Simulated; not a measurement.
# Pb2Tl4Zr2S8, PBE: a self-consistent calculation at fixed positions

Program: an electronic-structure code (development build), plane waves with its own PAW datasets. The cell matches entry 4337049 of the Crystallography Open Database, at 0.974 times its volume per atom.

## Input

Lengths are in Å, energies in eV and positions fractional. Keys for the starting density, mixing and convergence are left out.

```yaml
crystal:
  lattice:
    - [0.0, 8.143094, 0.0]
    - [7.660794, -4.071547, 0.0]
    - [2.189307, 0.0, -6.324826]
  atoms:
    - { symbol: Pb, position: [0.62385, 0.0, 0.75] }
    - { symbol: Pb, position: [0.37615, 0.0, 0.25] }
    - { symbol: Tl, position: [0.62381, 0.4984, 0.76771] }
    - { symbol: Tl, position: [0.12541, 0.5016, 0.73229] }
    - { symbol: Tl, position: [0.37619, 0.5016, 0.23229] }
    - { symbol: Tl, position: [0.87459, 0.4984, 0.26771] }
    - { symbol: Zr, position: [0.1226, 0.0, 0.75] }
    - { symbol: Zr, position: [0.8774, 0.0, 0.25] }
    - { symbol: S, position: [0.2008, 0.1932, 0.9984] }
    - { symbol: S, position: [0.0076, 0.8068, 0.5016] }
    - { symbol: S, position: [0.7992, 0.8068, 0.0016] }
    - { symbol: S, position: [0.9924, 0.1932, 0.4984] }
    - { symbol: S, position: [0.4457, 0.2132, 0.5359] }
    - { symbol: S, position: [0.2325, 0.7868, 0.9641] }
    - { symbol: S, position: [0.5543, 0.7868, 0.4641] }
    - { symbol: S, position: [0.7675, 0.2132, 0.0359] }
kpoints:
  mp_grid: { grid: [3, 3, 3], shift: [0.0, 0.5, 0.5] }
magnetization:
  spin_polarized: false
scf:
  occupations: { method: fermi_dirac }
  lower_state_search: "off"
hamiltonian:
  pseudopotentials: { kind: paw }
  xc: pbe
basis:
  ecutwfc: 420
```

## Result

- Free energy: -85187.7467 eV per cell, -5324.2342 eV per atom (its zero depends on the PAW datasets)
- Energy extrapolated to zero smearing: -85187.7463 eV per cell
- Valence electrons: 152
- k-points at the start of the run: 10
- Spin: not polarised

Electrons near each atom are the smooth valence density's integral over a sphere (radii in Å: Pb 1.40, Tl 1.40, Zr 1.40, S 1.32). The spheres may overlap, only waves up to 11 Å⁻¹ are summed, and the values aren't ionic charges.

| Atom | Electrons |
|---|---|
| Pb 1 | 11.89 |
| Pb 2 | 11.89 |
| Tl 3 | 11.17 |
| Tl 4 | 11.17 |
| Tl 5 | 11.17 |
| Tl 6 | 11.17 |
| Zr 7 | 10.02 |
| Zr 8 | 10.02 |
| S 9 | 5.39 |
| S 10 | 5.39 |
| S 11 | 5.39 |
| S 12 | 5.39 |
| S 13 | 5.33 |
| S 14 | 5.33 |
| S 15 | 5.33 |
| S 16 | 5.33 |

Long-wave Fourier components of the smooth valence density, as its integral over the cell times exp(-iG·r), in electrons:

| h k l | d, Å | Re | Im |
|---|---|---|---|
| 0 1 0 | 7.239 | 11.7 | 0.00 |
| 1 0 0 | 7.098 | 2.13 | 0.00 |
| 1 -1 0 | 7.098 | 2.13 | 0.00 |
| 1 0 1 | 5.150 | 0.14 | 0.00 |
| 1 -1 -1 | 5.150 | -0.14 | 0.00 |
| 1 0 -1 | 4.386 | -0.25 | 0.00 |
| 1 -1 1 | 4.386 | 0.25 | 0.00 |
| 1 1 0 | 4.152 | -1.63 | 0.00 |
| 1 -2 0 | 4.152 | -1.63 | 0.00 |
| 2 -1 0 | 4.072 | -2.27 | 0.00 |
| 1 1 1 | 4.030 | 1.05 | 0.00 |
| 1 -2 -1 | 4.030 | -1.05 | 0.00 |
| 0 2 0 | 3.620 | 41.6 | 0.00 |
| 2 0 0 | 3.549 | 0.65 | 0.00 |

This state isn't known to be the ground state.
